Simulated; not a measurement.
# Pb2Ag2Br2O2, PBE: a self-consistent calculation at fixed positions

Program: an electronic-structure code (development build), plane waves with its own PAW datasets. The cell is strained, with displaced atoms. It was generated, and needn't be a real material.

## Input

Lengths are in Å, energies in eV and positions fractional. Keys for the starting density, mixing and convergence are left out.

```yaml
crystal:
  lattice:
    - [3.893813, -0.001955, 0.003881]
    - [-0.001955, 3.889904, 0.001401]
    - [0.010793, 0.003895, 10.832701]
  atoms:
    - { symbol: Pb, position: [0.248043, 0.241028, 0.891197] }
    - { symbol: Pb, position: [0.758415, 0.749835, 0.113967] }
    - { symbol: Ag, position: [0.247458, 0.257882, 0.344768] }
    - { symbol: Ag, position: [0.752219, 0.746355, 0.653892] }
    - { symbol: Br, position: [0.252622, 0.260659, 0.596542] }
    - { symbol: Br, position: [0.747016, 0.758695, 0.405114] }
    - { symbol: O, position: [0.751671, 0.259421, 0.999277] }
    - { symbol: O, position: [0.242773, 0.759924, 0.001238] }
kpoints:
  mp_grid: { grid: [5, 5, 2], shift: [0.0, 0.0, 0.0] }
magnetization:
  spin_polarized: false
scf:
  occupations: { method: fermi_dirac, width: 0.0833 }
  lower_state_search: "off"
hamiltonian:
  pseudopotentials: { kind: paw }
  xc: pbe
basis:
  ecutwfc: 420
```

## Result

- Free energy: -45693.8676 eV per cell, -5711.7335 eV per atom (its zero depends on the PAW datasets)
- Energy extrapolated to zero smearing: -45693.8655 eV per cell
- Valence electrons: 92
- k-points at the start of the run: 26
- Spin: not polarised

Electrons near each atom are the smooth valence density's integral over a sphere (radii in Å: Pb 1.40, Ag 1.40, Br 1.40, O 0.95). The spheres may overlap, only waves up to 11 Å⁻¹ are summed, and the values aren't ionic charges.

| Atom | Electrons |
|---|---|
| Pb 1 | 12.06 |
| Pb 2 | 12.03 |
| Ag 3 | 17.91 |
| Ag 4 | 17.92 |
| Br 5 | 6.14 |
| Br 6 | 6.15 |
| O 7 | 5.66 |
| O 8 | 5.67 |

Long-wave Fourier components of the smooth valence density, as its integral over the cell times exp(-iG·r), in electrons:

| h k l | d, Å | Re | Im |
|---|---|---|---|
| 0 0 1 | 10.833 | 0.49 | -0.37 |
| 0 0 2 | 5.416 | 6.77 | -0.29 |
| 1 0 0 | 3.894 | 1.17 | -0.01 |
| 0 1 0 | 3.890 | -0.59 | 0.03 |
| 1 0 1 | 3.667 | -7.02 | -0.57 |
| 1 0 -1 | 3.662 | 8.18 | -0.05 |
| 0 1 1 | 3.662 | -6.46 | 0.04 |
| 0 1 -1 | 3.660 | 8.49 | -0.66 |
| 0 0 3 | 3.611 | 30.4 | 0.72 |
| 1 0 2 | 3.165 | 34.2 | -0.53 |
| 0 1 2 | 3.161 | 34.7 | 0.21 |
| 1 0 -2 | 3.159 | -33.9 | 0.06 |
| 0 1 -2 | 3.158 | -33.8 | -0.69 |
| 1 -1 0 | 2.753 | 33.6 | -0.69 |

This state isn't known to be the ground state.
